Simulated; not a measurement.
# Ni4W, PBE with spin-orbit coupling: a self-consistent calculation at fixed positions

Program: an electronic-structure code (development build), plane waves with its own PAW datasets. The cell is strained, with displaced atoms. It was generated, and needn't be a real material.

## Input

Lengths are in Å, energies in eV and positions fractional. Keys for the starting density, mixing and convergence are left out.

```yaml
crystal:
  lattice:
    - [0.006125, 0.0099, 3.586936]
    - [2.896661, -2.899252, 1.790424]
    - [2.899386, 2.908103, -1.780546]
  atoms:
    - { symbol: Ni, position: [0.311366, 0.828591, 0.553229], spin: 2, spin_axis: [0.64777, 0.64972, -0.39781] }
    - { symbol: Ni, position: [0.187262, 0.384068, 0.80518], spin: 2, spin_axis: [0.64777, 0.64972, -0.39781] }
    - { symbol: Ni, position: [0.67512, 0.195212, 0.438963], spin: 2, spin_axis: [0.64777, 0.64972, -0.39781] }
    - { symbol: Ni, position: [0.774059, 0.645515, 0.180146], spin: 2, spin_axis: [0.64777, 0.64972, -0.39781] }
    - { symbol: W, position: [0.978274, 0.038714, 0.021637], spin: 1, spin_axis: [0.64777, 0.64972, -0.39781] }
kpoints:
  mp_grid: { grid: [6, 5, 5], shift: [0.5, 0.5, 0.0] }
magnetization:
  noncollinear: true
  spin_orbit: true
scf:
  occupations: { method: fermi_dirac }
hamiltonian:
  pseudopotentials: { kind: paw_fr }
  xc: pbe
basis:
  ecutwfc: 420
```

## Result

- Free energy: -33768.8526 eV per cell, -6753.7705 eV per atom (its zero depends on the PAW datasets)
- Energy extrapolated to zero smearing: -33768.7681 eV per cell
- Valence electrons: 86
- k-points at the start of the run: 150
- Spin: spinor wavefunctions, with every site's spin moment under 0.01 μB

Electrons near each atom are the smooth valence density's integral over a sphere (radii in Å: Ni 1.38, W 1.40). The spheres may overlap, only waves up to 11 Å⁻¹ are summed, and the values aren't ionic charges.

| Atom | Electrons |
|---|---|
| Ni 1 | 18.16 |
| Ni 2 | 17.99 |
| Ni 3 | 18.26 |
| Ni 4 | 18.00 |
| W 5 | 12.65 |

Long-wave Fourier components of the smooth valence density, as the integral over the cell of the density times exp(-iG·r), in electrons:

| h k l | d, Å | Re | Im |
|---|---|---|---|
| 0 0 1 | 4.112 | -7.40 | -1.49 |
| 0 1 0 | 4.100 | 1.05 | -1.33 |
| 1 0 0 | 3.061 | 3.36 | 1.43 |
| 1 1 0 | 3.055 | 1.20 | -2.09 |
| 1 1 -1 | 3.046 | -14.5 | 1.57 |
| 1 0 -1 | 3.045 | -12.5 | 0.41 |
| 0 1 -1 | 2.909 | -19.6 | 2.89 |
| 0 1 1 | 2.898 | -1.18 | -2.19 |
| 1 0 1 | 2.113 | 41.0 | 4.65 |
| 1 1 1 | 2.109 | -20.2 | -2.24 |
| 1 -1 0 | 2.107 | -6.53 | 1.46 |
| 1 2 0 | 2.101 | 45.0 | -5.00 |
| 1 1 -2 | 2.100 | 46.2 | -2.38 |
| 1 2 -1 | 2.100 | 1.73 | -0.23 |

This state isn't known to be the ground state.
